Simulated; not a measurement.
# FeC4N4, r2SCAN: a self-consistent calculation at fixed positions

Program: an electronic-structure code (development build), plane waves with its own PAW datasets. The system is an isolated atom, molecule or cluster in a periodic box.

## Input

Lengths are in Å, energies in eV and positions fractional. Keys for the starting density, mixing and convergence are left out.

```yaml
crystal:
  lattice:
    - [12.804712, 0.0, 0.0]
    - [0.0, 9.446494, 0.0]
    - [0.0, 0.0, 12.703947]
  atoms:
    - { symbol: Fe, position: [0.500484613, 0.500251329, 0.501922159], spin: 4 }
    - { symbol: C, position: [0.409415805, 0.557943255, 0.628029953] }
    - { symbol: "N", position: [0.358404766, 0.593805458, 0.697958879] }
    - { symbol: C, position: [0.372588297, 0.519100763, 0.402850371] }
    - { symbol: "N", position: [0.299664245, 0.528162439, 0.347999344] }
    - { symbol: C, position: [0.592193733, 0.439281134, 0.373191607] }
    - { symbol: "N", position: [0.644713842, 0.406194542, 0.302041121] }
    - { symbol: C, position: [0.625493387, 0.480182575, 0.59964011] }
    - { symbol: "N", position: [0.700335755, 0.470302685, 0.654115446] }
kpoints:
  mp_grid: { grid: [1, 1, 1], shift: [0.0, 0.0, 0.0] }
magnetization:
  spin_polarized: true
scf:
  occupations: { method: fermi_dirac, width: 0.0546 }
hamiltonian:
  pseudopotentials: { kind: paw }
  xc: r2scan
basis:
  ecutwfc: 500
```

## Result

- Free energy: -7021.4080 eV per cell, -780.1564 eV per atom (its zero depends on the PAW datasets)
- Energy extrapolated to zero smearing: -7021.4079 eV per cell
- Valence electrons: 52
- k-points at the start of the run: 1
- Spin: collinear
- Total spin moment of the cell: about 4.0 μB

Electrons near each atom are the smooth valence density's integral over a sphere (radii in Å: Fe 1.40, C 1.06, N 1.02). The spheres may overlap, only waves up to 11 Å⁻¹ are summed, and the values aren't ionic charges. The spin moments are the program's own, from other spheres that don't overlap.

| Atom | Electrons | Spin moment, μB |
|---|---|---|
| Fe 1 | 15.34 | 3.29 |
| C 2 | 4.60 | -0.02 |
| N 3 | 5.20 | 0.05 |
| C 4 | 4.54 | -0.03 |
| N 5 | 5.16 | 0.06 |
| C 6 | 4.52 | -0.03 |
| N 7 | 5.16 | 0.06 |
| C 8 | 4.48 | -0.03 |
| N 9 | 5.10 | 0.07 |

Long-wave Fourier components of the smooth valence density, as its integral over the cell times exp(-iG·r), in electrons:

| h k l | d, Å | Re | Im |
|---|---|---|---|
| 1 0 0 | 12.805 | -36.2 | 0.09 |
| 0 0 1 | 12.704 | -35.6 | 0.28 |
| 0 1 0 | 9.447 | -47.2 | -0.10 |
| 1 0 1 | 9.018 | 26.4 | -0.33 |
| 1 0 -1 | 9.018 | 27.5 | 0.35 |
| 1 1 0 | 7.602 | 41.0 | -0.05 |
| 1 -1 0 | 7.602 | 25.1 | -0.06 |
| 0 1 1 | 7.580 | 28.0 | -0.22 |
| 0 1 -1 | 7.580 | 38.1 | 0.32 |
| 1 1 1 | 6.523 | -23.3 | 0.27 |
| 1 1 -1 | 6.523 | -34.5 | -0.36 |
| 1 -1 1 | 6.523 | -23.6 | 0.32 |
| 1 -1 -1 | 6.523 | -19.4 | -0.34 |
| 2 0 0 | 6.402 | 7.19 | -0.06 |

This state isn't known to be the ground state.
